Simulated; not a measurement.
# In2HgSe4, Hartree-Fock: a self-consistent calculation at fixed positions

Program: an electronic-structure code (development build), plane waves with its own PAW datasets. The cell is a known structure type with other elements put in, at an estimated volume. It was generated, and needn't be a real material.

## Input

Lengths are in Å, energies in eV and positions fractional. Keys for the starting density, mixing and convergence are left out.

```yaml
crystal:
  lattice:
    - [0.0, 5.933774, 0.0]
    - [5.933774, 0.0, 0.0]
    - [2.966887, 2.966887, -5.582405]
  atoms:
    - { symbol: In, position: [0.75, 0.25, 0.5] }
    - { symbol: Hg, position: [0.0, 0.0, 0.0] }
    - { symbol: Se, position: [0.403, 0.413, 0.724] }
    - { symbol: Se, position: [0.587, 0.127, 0.276] }
    - { symbol: Se, position: [0.873, 0.863, 0.724] }
    - { symbol: Se, position: [0.137, 0.597, 0.276] }
    - { symbol: In, position: [0.5, 0.5, 0.0] }
kpoints:
  mp_grid: { grid: [2, 2, 2], shift: [0, 0, 0] }
magnetization:
  spin_polarized: false
scf:
  occupations: { method: fermi_dirac }
hamiltonian:
  pseudopotentials: { kind: paw }
  xc: hf
basis:
  ecutwfc: 420
```

## Result

The hybrid ran on the mesh above. Its free energy and density were then corrected to a 4×4×3 mesh, by adding the change that a PBE run showed between the two meshes.

- Free energy: -46483.8221 eV per cell, -6640.5460 eV per atom (its zero depends on the PAW datasets)
- Valence electrons: 110
- k-points at the start of the run: 4
- Spin: not polarised

Electrons near each atom are the smooth valence density's integral over a sphere (radii in Å: In 1.40, Hg 1.40, Se 1.40). The spheres may overlap, only waves up to 11 Å⁻¹ are summed, and the values aren't ionic charges.

| Atom | Electrons |
|---|---|
| In 1 | 11.61 |
| Hg 2 | 18.41 |
| Se 3 | 15.20 |
| Se 4 | 15.20 |
| Se 5 | 15.20 |
| Se 6 | 15.20 |
| In 7 | 11.62 |

Long-wave Fourier components of the smooth valence density, as its integral over the cell times exp(-iG·r), in electrons:

| h k l | d, Å | Re | Im |
|---|---|---|---|
| 0 0 1 | 5.582 | 7.82 | 0.00 |
| 0 1 0 | 5.240 | 1.85 | -9.00 |
| 0 1 1 | 5.240 | 1.85 | 9.00 |
| 1 0 0 | 5.240 | 1.85 | 9.00 |
| 1 0 1 | 5.240 | 1.85 | -9.00 |
| 1 1 1 | 4.196 | 16.0 | 0.00 |
| 1 -1 0 | 4.196 | 16.0 | 0.00 |
| 1 1 0 | 3.354 | 29.9 | 45.5 |
| 1 1 2 | 3.354 | 29.9 | -45.5 |
| 1 -1 1 | 3.354 | 29.9 | 45.5 |
| 1 -1 -1 | 3.354 | 29.9 | -45.5 |
| 0 1 2 | 3.153 | 10.1 | -8.38 |
| 0 1 -1 | 3.153 | 10.1 | 8.38 |
| 1 0 2 | 3.153 | 10.1 | 8.38 |

This state isn't known to be the ground state.
